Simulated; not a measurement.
# In12Ag2, r2SCAN: a self-consistent calculation at fixed positions

Program: an electronic-structure code (development build), plane waves with its own PAW datasets. The cell is a known structure type with other elements put in, then strained and with its atoms displaced. It was generated, and needn't be a real material.

## Input

Lengths are in Å, energies in eV and positions fractional. Keys for the starting density, mixing and convergence are left out.

```yaml
crystal:
  lattice:
    - [-0.054756, 5.343065, 5.294801]
    - [5.350065, -0.049027, 5.289072]
    - [5.345813, 5.333084, -0.044775]
  atoms:
    - { symbol: In, position: [0.620917, 0.644505, 0.614696] }
    - { symbol: In, position: [0.121343, 0.612626, 0.60981] }
    - { symbol: In, position: [0.612731, 0.639256, 0.137281] }
    - { symbol: In, position: [0.615924, 0.107493, 0.636668] }
    - { symbol: In, position: [0.865705, 0.858134, 0.870534] }
    - { symbol: In, position: [0.855822, 0.390179, 0.37419] }
    - { symbol: In, position: [0.855427, 0.862483, 0.39562] }
    - { symbol: In, position: [0.401858, 0.839757, 0.380178] }
    - { symbol: In, position: [0.392934, 0.875533, 0.864204] }
    - { symbol: In, position: [0.357455, 0.39434, 0.40242] }
    - { symbol: In, position: [0.84005, 0.424765, 0.893192] }
    - { symbol: In, position: [0.381983, 0.402144, 0.815084] }
    - { symbol: Ag, position: [0.976181, 0.000207, 0.002601] }
    - { symbol: Ag, position: [0.261805, 0.265329, 0.239245] }
kpoints:
  mp_grid: { grid: [3, 3, 3], shift: [0.0, 0.0, 0.5] }
magnetization:
  spin_polarized: false
scf:
  occupations: { method: fermi_dirac }
  lower_state_search: "off"
hamiltonian:
  pseudopotentials: { kind: paw }
  xc: r2scan
basis:
  ecutwfc: 500
```

## Result

- Free energy: -82533.8944 eV per cell, -5895.2782 eV per atom (its zero depends on the PAW datasets)
- Energy extrapolated to zero smearing: -82533.7593 eV per cell
- Valence electrons: 194
- k-points at the start of the run: 14
- Spin: not polarised

Electrons near each atom are the smooth valence density's integral over a sphere (radii in Å: In 1.40, Ag 1.40). The spheres may overlap, only waves up to 11 Å⁻¹ are summed, and the values aren't ionic charges.

| Atom | Electrons |
|---|---|
| In 1 | 12.19 |
| In 2 | 12.21 |
| In 3 | 12.22 |
| In 4 | 12.05 |
| In 5 | 11.85 |
| In 6 | 11.69 |
| In 7 | 11.89 |
| In 8 | 11.87 |
| In 9 | 11.81 |
| In 10 | 11.97 |
| In 11 | 11.78 |
| In 12 | 11.79 |
| Ag 13 | 18.44 |
| Ag 14 | 18.36 |

Long-wave Fourier components of the smooth valence density, as its integral over the cell times exp(-iG·r), in electrons:

| h k l | d, Å | Re | Im |
|---|---|---|---|
| 1 0 0 | 6.205 | -7.11 | 5.88 |
| 0 1 0 | 6.196 | -6.67 | 9.61 |
| 0 0 1 | 6.190 | -4.57 | 2.01 |
| 1 1 1 | 6.121 | -1.16 | -4.12 |
| 0 1 1 | 5.375 | 3.78 | 0.95 |
| 1 0 1 | 5.362 | 4.41 | 2.63 |
| 1 1 0 | 5.314 | -6.82 | 4.62 |
| 1 -1 0 | 3.817 | 30.7 | 7.44 |
| 1 0 -1 | 3.797 | 29.2 | 6.98 |
| 0 1 -1 | 3.788 | 30.8 | -3.57 |
| 1 1 2 | 3.775 | 30.2 | -0.25 |
| 1 2 1 | 3.761 | 30.5 | 2.00 |
| 2 1 1 | 3.761 | 28.5 | 0.92 |
| 1 -1 -1 | 3.253 | 17.6 | 17.5 |

This state isn't known to be the ground state.
